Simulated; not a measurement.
# Mg2Bi2Ca, a composed functional: a self-consistent calculation at fixed positions

Program: an electronic-structure code (development build), plane waves with its own PAW datasets. The cell is disordered. It was generated, and needn't be a real material.

## Input

Lengths are in Å, energies in eV and positions fractional. Keys for the starting density, mixing and convergence are left out.

```yaml
crystal:
  lattice:
    - [4.888929, -0.186125, 0.364363]
    - [0.049008, 5.526581, -0.227322]
    - [1.101544, -1.480851, 6.430928]
  atoms:
    - { symbol: Mg, position: [0.048542, 0.888237, 0.331441] }
    - { symbol: Mg, position: [0.646762, 0.901252, 0.04239] }
    - { symbol: Bi, position: [0.459204, 0.044295, 0.670334] }
    - { symbol: Bi, position: [0.925172, 0.458833, 0.674329] }
    - { symbol: Ca, position: [0.535266, 0.47404, 0.321836] }
kpoints:
  mp_grid: { grid: [4, 4, 3], shift: [0.5, 0.0, 0.0] }
magnetization:
  spin_polarized: false
scf:
  occupations: { method: gaussian, width: 0.0444 }
  lower_state_search: "off"
hamiltonian:
  pseudopotentials: { kind: paw }
  xc: { exchange: r2scan, correlation: pbe }
basis:
  ecutwfc: 500
```

## Result

- Free energy: -30492.7750 eV per cell, -6098.5550 eV per atom (its zero depends on the PAW datasets)
- Energy extrapolated to zero smearing: -30492.7729 eV per cell
- Valence electrons: 60
- k-points at the start of the run: 24
- Spin: not polarised

Electrons near each atom are the smooth valence density's integral over a sphere (radii in Å: Mg 1.40, Bi 1.40, Ca 1.40). The spheres may overlap, only waves up to 11 Å⁻¹ are summed, and the values aren't ionic charges.

| Atom | Electrons |
|---|---|
| Mg 1 | 8.76 |
| Mg 2 | 8.80 |
| Bi 3 | 12.80 |
| Bi 4 | 12.81 |
| Ca 5 | 8.35 |

Long-wave Fourier components of the smooth valence density, as its integral over the cell times exp(-iG·r), in electrons:

| h k l | d, Å | Re | Im |
|---|---|---|---|
| 0 0 1 | 6.267 | -11.3 | 4.82 |
| 0 1 0 | 5.340 | 5.82 | 3.05 |
| 1 0 0 | 4.755 | -5.21 | 7.99 |
| 0 1 -1 | 4.712 | -3.80 | 6.38 |
| 1 0 1 | 4.331 | -5.81 | 5.91 |
| 1 -1 1 | 3.639 | 3.67 | -9.45 |
| 0 1 1 | 3.627 | 14.8 | 3.32 |
| 1 1 0 | 3.611 | -10.6 | -1.26 |
| 1 -1 0 | 3.494 | -7.36 | -7.70 |
| 1 0 -1 | 3.409 | -3.86 | 5.50 |
| 1 1 1 | 3.142 | 1.88 | -18.6 |
| 0 0 2 | 3.133 | -10.3 | -6.54 |
| 1 1 -1 | 3.115 | -12.9 | 25.0 |
| 0 1 -2 | 3.072 | 10.5 | 7.03 |

This state isn't known to be the ground state.
